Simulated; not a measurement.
# I2Ti, PBE with spin-orbit coupling: a self-consistent calculation at fixed positions

Program: an electronic-structure code (development build), plane waves with its own PAW datasets. The cell is a known structure type with other elements put in, at an estimated volume. It was generated, and needn't be a real material.

## Input

Lengths are in Å, energies in eV and positions fractional. Keys for the starting density, mixing and convergence are left out.

```yaml
crystal:
  lattice:
    - [3.96089625, 0.0, 0.0]
    - [-1.98044812, 3.43024015, 0.0]
    - [0.0, 0.0, 7.08573556]
  atoms:
    - { symbol: I, position: [0.3333, 0.6667, 0.25] }
    - { symbol: I, position: [0.6667, 0.3333, 0.75] }
    - { symbol: Ti, position: [0.0, 0.0, 0.0], spin: 1, spin_axis: [0.0, 0.0, 1.0] }
kpoints:
  mp_grid: { grid: [5, 5, 3], shift: [0.0, 0.0, 0.0] }
magnetization:
  noncollinear: true
  spin_orbit: true
scf:
  occupations: { method: fermi_dirac, width: 0.0121 }
hamiltonian:
  pseudopotentials: { kind: paw_fr }
  xc: pbe
basis:
  ecutwfc: 420
```

## Result

- Free energy: -17533.5579 eV per cell, -5844.5193 eV per atom (its zero depends on the PAW datasets)
- Energy extrapolated to zero smearing: -17533.5568 eV per cell
- Valence electrons: 46
- k-points at the start of the run: 24
- Spin: spinor wavefunctions
- Total spin moment of the cell: about (0.0, 0.0, 2.0) μB

Electrons near each atom are the smooth valence density's integral over a sphere (radii in Å: I 1.40, Ti 1.40). The spheres may overlap, only waves up to 11 Å⁻¹ are summed, and the values aren't ionic charges. The spin moments are the program's own, under a smooth weight round each atom that overlaps its neighbours', so an atom can show some of a neighbour's spin and they needn't add up to the total.

| Atom | Electrons | Spin moment (x, y, z), μB |
|---|---|---|
| I 1 | 15.15 | 0.00, 0.00, 0.01 |
| I 2 | 15.15 | 0.00, 0.00, 0.01 |
| Ti 3 | 10.71 | 0.00, 0.00, 1.38 |

Long-wave Fourier components of the smooth valence density, as its integral over the cell times exp(-iG·r), in electrons:

| h k l | d, Å | Re | Im |
|---|---|---|---|
| 0 0 1 | 7.086 | 10.7 | 0.00 |
| 0 0 2 | 3.543 | -14.8 | 0.00 |
| 1 0 0 | 3.430 | -3.20 | 0.00 |
| 0 1 0 | 3.430 | -3.20 | 0.00 |
| 1 -1 0 | 3.430 | -3.21 | 0.00 |
| 1 0 1 | 3.087 | -10.5 | 0.00 |
| 1 0 -1 | 3.087 | 25.4 | 0.00 |
| 0 1 1 | 3.087 | 25.4 | 0.00 |
| 0 1 -1 | 3.087 | -10.5 | 0.00 |
| 1 -1 1 | 3.087 | 25.4 | 0.00 |
| 1 -1 -1 | 3.087 | -10.5 | 0.00 |
| 1 0 2 | 2.464 | 14.5 | 0.00 |
| 1 0 -2 | 2.464 | 14.5 | 0.00 |
| 0 1 2 | 2.464 | 14.5 | 0.00 |

This state isn't known to be the ground state.
